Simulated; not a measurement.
# Au4Pd2Sr2, r2SCAN: a self-consistent calculation at fixed positions

Program: an electronic-structure code (development build), plane waves with its own PAW datasets. The cell is a known structure type with other elements put in, at an estimated volume. It was generated, and needn't be a real material.

## Input

Lengths are in Å, energies in eV and positions fractional. Keys for the starting density, mixing and convergence are left out.

```yaml
crystal:
  lattice:
    - [4.138528, 0.0, 0.0]
    - [2.069264, -5.066383, 0.0]
    - [0.0, 0.0, -7.500162]
  atoms:
    - { symbol: Au, position: [0.14675, 0.7065, 0.44842] }
    - { symbol: Au, position: [0.85325, 0.2935, 0.94842] }
    - { symbol: Au, position: [0.85325, 0.2935, 0.55158] }
    - { symbol: Au, position: [0.14675, 0.7065, 0.05158] }
    - { symbol: Pd, position: [0.28169, 0.43662, 0.75] }
    - { symbol: Pd, position: [0.71831, 0.56338, 0.25] }
    - { symbol: Sr, position: [0.43484, 0.13032, 0.25] }
    - { symbol: Sr, position: [0.56516, 0.86968, 0.75] }
kpoints:
  mp_grid: { grid: [5, 4, 3], shift: [0.0, 0.5, 0.0] }
magnetization:
  spin_polarized: false
scf:
  occupations: { method: fermi_dirac }
  lower_state_search: "off"
hamiltonian:
  pseudopotentials: { kind: paw }
  xc: r2scan
basis:
  ecutwfc: 500
```

## Result

- Free energy: -73740.0087 eV per cell, -9217.5011 eV per atom (its zero depends on the PAW datasets)
- Energy extrapolated to zero smearing: -73739.9765 eV per cell
- Valence electrons: 132
- k-points at the start of the run: 20
- Spin: not polarised

Electrons near each atom are the smooth valence density's integral over a sphere (radii in Å: Au 1.40, Pd 1.40, Sr 1.40). The spheres may overlap, only waves up to 11 Å⁻¹ are summed, and the values aren't ionic charges.

| Atom | Electrons |
|---|---|
| Au 1 | 17.99 |
| Au 2 | 17.99 |
| Au 3 | 17.99 |
| Au 4 | 17.99 |
| Pd 5 | 17.59 |
| Pd 6 | 17.59 |
| Sr 7 | 8.14 |
| Sr 8 | 8.14 |

Long-wave Fourier components of the smooth valence density, as its integral over the cell times exp(-iG·r), in electrons:

| h k l | d, Å | Re | Im |
|---|---|---|---|
| 0 1 0 | 5.066 | -35.5 | 0.00 |
| 0 1 1 | 4.198 | 19.8 | 0.00 |
| 0 1 -1 | 4.198 | -19.8 | 0.00 |
| 1 0 0 | 3.831 | 17.6 | 0.00 |
| 1 1 0 | 3.831 | 17.6 | 0.00 |
| 0 0 2 | 3.750 | 5.40 | 0.00 |
| 1 0 1 | 3.412 | 7.72 | 0.00 |
| 1 0 -1 | 3.412 | -7.72 | 0.00 |
| 1 1 1 | 3.412 | -7.72 | 0.00 |
| 1 1 -1 | 3.412 | 7.72 | 0.00 |
| 0 1 2 | 3.014 | 5.18 | 0.00 |
| 0 1 -2 | 3.014 | 5.18 | 0.00 |
| 1 0 2 | 2.680 | 31.9 | 0.00 |
| 1 0 -2 | 2.680 | 31.9 | 0.00 |

This state isn't known to be the ground state.
